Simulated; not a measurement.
# K2ScF6Na, r2SCAN: a self-consistent calculation at fixed positions

Program: an electronic-structure code (development build), plane waves with its own PAW datasets. The cell is strained, with displaced atoms. It was generated, and needn't be a real material.

## Input

Lengths are in Å, energies in eV and positions fractional. Keys for the starting density, mixing and convergence are left out.

```yaml
crystal:
  lattice:
    - [0.00887, 4.258068, 4.239673]
    - [4.292317, -0.005054, 4.253597]
    - [4.253257, 4.232932, 0.034006]
  atoms:
    - { symbol: K, position: [0.24028, 0.252762, 0.269693] }
    - { symbol: K, position: [0.729024, 0.733234, 0.761621] }
    - { symbol: Sc, position: [0.977848, 0.988215, 0.010397] }
    - { symbol: F, position: [0.764175, 0.242082, 0.246957] }
    - { symbol: F, position: [0.220332, 0.761785, 0.260807] }
    - { symbol: F, position: [0.24471, 0.759201, 0.764985] }
    - { symbol: F, position: [0.774645, 0.220299, 0.780263] }
    - { symbol: F, position: [0.225177, 0.246434, 0.757755] }
    - { symbol: F, position: [0.756542, 0.749337, 0.24827] }
    - { symbol: Na, position: [0.489832, 0.483719, 0.50789] }
kpoints:
  mp_grid: { grid: [4, 4, 4], shift: [0.5, 0.0, 0.0] }
magnetization:
  spin_polarized: false
scf:
  occupations: { method: methfessel_paxton, width: 0.0478 }
  lower_state_search: "off"
hamiltonian:
  pseudopotentials: { kind: paw }
  xc: r2scan
basis:
  ecutwfc: 500
```

## Result

- Free energy: -11590.6895 eV per cell, -1159.0689 eV per atom (its zero depends on the PAW datasets)
- Energy extrapolated to zero smearing: -11590.6895 eV per cell
- Valence electrons: 80
- k-points at the start of the run: 32
- Spin: not polarised

Electrons near each atom are the smooth valence density's integral over a sphere (radii in Å: K 1.40, Sc 1.40, F 0.96, Na 1.40). The spheres may overlap, only waves up to 11 Å⁻¹ are summed, and the values aren't ionic charges.

| Atom | Electrons |
|---|---|
| K 1 | 7.79 |
| K 2 | 7.79 |
| Sc 3 | 10.30 |
| F 4 | 6.74 |
| F 5 | 6.74 |
| F 6 | 6.75 |
| F 7 | 6.79 |
| F 8 | 6.74 |
| F 9 | 6.76 |
| Na 10 | 8.58 |

Long-wave Fourier components of the smooth valence density, as its integral over the cell times exp(-iG·r), in electrons:

| h k l | d, Å | Re | Im |
|---|---|---|---|
| 0 1 0 | 4.928 | 2.27 | -0.12 |
| 1 1 1 | 4.920 | 5.21 | 0.20 |
| 1 0 0 | 4.907 | 4.36 | 0.60 |
| 0 0 1 | 4.868 | 2.11 | -0.28 |
| 0 1 1 | 4.268 | 15.2 | 0.69 |
| 1 0 1 | 4.248 | 15.5 | 1.76 |
| 1 1 0 | 4.229 | 15.1 | 0.69 |
| 1 -1 0 | 3.022 | 12.5 | 1.88 |
| 1 2 1 | 3.021 | 11.6 | 3.80 |
| 2 1 1 | 3.004 | 11.9 | 2.52 |
| 1 1 2 | 3.000 | 12.2 | 4.00 |
| 0 1 -1 | 2.990 | 12.0 | 1.31 |
| 1 0 -1 | 2.987 | 11.5 | 4.63 |
| 0 2 1 | 2.582 | 0.81 | -0.47 |

This state isn't known to be the ground state.
